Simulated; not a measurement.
# Nd2O2, PBE: a self-consistent calculation at fixed positions

Program: an electronic-structure code (development build), plane waves with its own PAW datasets. The cell is a crystal's, with a point defect. It was generated, and needn't be a real material.

## Input

Lengths are in Å, energies in eV and positions fractional. Keys for the starting density, mixing and convergence are left out.

```yaml
crystal:
  lattice:
    - [3.949375, 0.095305, 0.052887]
    - [-1.89215, 3.208767, 0.063273]
    - [0.082774, 0.162138, 5.871901]
  atoms:
    - { symbol: Nd, position: [0.338995, 0.660033, 0.244507] }
    - { symbol: Nd, position: [0.672994, 0.349012, 0.749108] }
    - { symbol: O, position: [0.249505, 0.250275, 0.005133] }
    - { symbol: O, position: [0.990487, 0.7553, 0.013316] }
kpoints:
  mp_grid: { grid: [5, 6, 3], shift: [0.0, 0.0, 0.5] }
magnetization:
  spin_polarized: false
scf:
  occupations: { method: fermi_dirac }
hamiltonian:
  pseudopotentials: { kind: paw }
  xc: pbe
basis:
  ecutwfc: 420
```

## Result

- Free energy: -15793.6758 eV per cell, -3948.4189 eV per atom (its zero depends on the PAW datasets)
- Energy extrapolated to zero smearing: -15793.1922 eV per cell
- Valence electrons: 40
- k-points at the start of the run: 46
- Spin: not polarised

Electrons near each atom are the smooth valence density's integral over a sphere (radii in Å: Nd 1.40, O 0.95). The spheres may overlap, only waves up to 11 Å⁻¹ are summed, and the values aren't ionic charges.

| Atom | Electrons |
|---|---|
| Nd 1 | 11.91 |
| Nd 2 | 11.79 |
| O 3 | 5.80 |
| O 4 | 5.75 |

Long-wave Fourier components of the smooth valence density, as its integral over the cell times exp(-iG·r), in electrons:

| h k l | d, Å | Re | Im |
|---|---|---|---|
| 0 0 1 | 5.864 | 11.4 | -0.65 |
| 1 0 0 | 3.447 | -2.88 | -4.19 |
| 1 -1 0 | 3.302 | -1.33 | -4.54 |
| 0 1 0 | 3.250 | -8.07 | 0.26 |
| 1 0 1 | 3.040 | -7.45 | -4.37 |
| 0 0 2 | 2.932 | -3.97 | -1.54 |
| 0 1 1 | 2.910 | 10.5 | -0.09 |
| 1 0 -1 | 2.908 | 15.2 | -4.31 |
| 1 -1 -1 | 2.885 | -6.30 | -3.78 |
| 1 -1 1 | 2.870 | 15.3 | -4.29 |
| 0 1 -1 | 2.779 | -10.3 | 0.48 |
| 1 0 2 | 2.292 | 7.39 | -3.91 |
| 0 1 2 | 2.238 | 5.15 | 0.01 |
| 1 -1 -2 | 2.199 | 7.55 | -3.17 |

This state isn't known to be the ground state.
